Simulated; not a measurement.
# Na2O2Pt, LDA: a self-consistent calculation at fixed positions

Program: an electronic-structure code (development build), plane waves with its own PAW datasets. The cell is a slab in vacuum. It was generated, and needn't be a real material.

## Input

Lengths are in Å, energies in eV and positions fractional. Keys for the starting density, mixing and convergence are left out.

```yaml
crystal:
  lattice:
    - [3.308693, 0.0, 0.0]
    - [0.164754, 4.540926, 0.0]
    - [0.0, 0.0, 16.614778]
  atoms:
    - { symbol: Na, position: [0.364761, 0.408884, 0.056631] }
    - { symbol: Na, position: [0.946127, 0.893765, 0.157256] }
    - { symbol: O, position: [0.444895, 0.02072, 0.022644] }
    - { symbol: O, position: [0.903214, 0.480635, 0.147858] }
    - { symbol: Pt, position: [0.339672, 0.49335, 0.235493] }
kpoints:
  mp_grid: { grid: [5, 4, 1], shift: [0.5, 0.0, 0.0] }
magnetization:
  spin_polarized: false
scf:
  occupations: { method: fermi_dirac }
  lower_state_search: "off"
hamiltonian:
  pseudopotentials: { kind: paw }
  xc: lda
basis:
  ecutwfc: 420
```

## Result

- Free energy: -16281.6385 eV per cell, -3256.3277 eV per atom (its zero depends on the PAW datasets)
- Energy extrapolated to zero smearing: -16281.5051 eV per cell
- Valence electrons: 48
- k-points at the start of the run: 11
- Spin: not polarised

Electrons near each atom are the smooth valence density's integral over a sphere (radii in Å: Na 1.40, O 0.95, Pt 1.40). The spheres may overlap, only waves up to 11 Å⁻¹ are summed, and the values aren't ionic charges.

| Atom | Electrons |
|---|---|
| Na 1 | 8.84 |
| Na 2 | 8.78 |
| O 3 | 5.32 |
| O 4 | 5.53 |
| Pt 5 | 16.72 |

Long-wave Fourier components of the smooth valence density, as its integral over the cell times exp(-iG·r), in electrons:

| h k l | d, Å | Re | Im |
|---|---|---|---|
| 0 0 1 | 16.615 | 24.3 | -33.6 |
| 0 0 2 | 8.307 | -9.38 | -23.5 |
| 0 0 3 | 5.538 | -8.29 | 2.13 |
| 0 1 0 | 4.541 | -14.4 | -1.31 |
| 0 1 1 | 4.380 | -0.47 | 12.2 |
| 0 1 -1 | 4.380 | -3.09 | -16.9 |
| 0 0 4 | 4.154 | 8.69 | 2.94 |
| 0 1 2 | 3.985 | 13.2 | -0.11 |
| 0 1 -2 | 3.985 | 11.8 | -9.40 |
| 0 1 3 | 3.511 | 1.42 | -13.9 |
| 0 1 -3 | 3.511 | 6.60 | 1.79 |
| 0 0 5 | 3.323 | 8.55 | -9.06 |
| 1 0 0 | 3.307 | -4.89 | -11.8 |
| 1 0 1 | 3.243 | -11.2 | -4.57 |

This state isn't known to be the ground state.
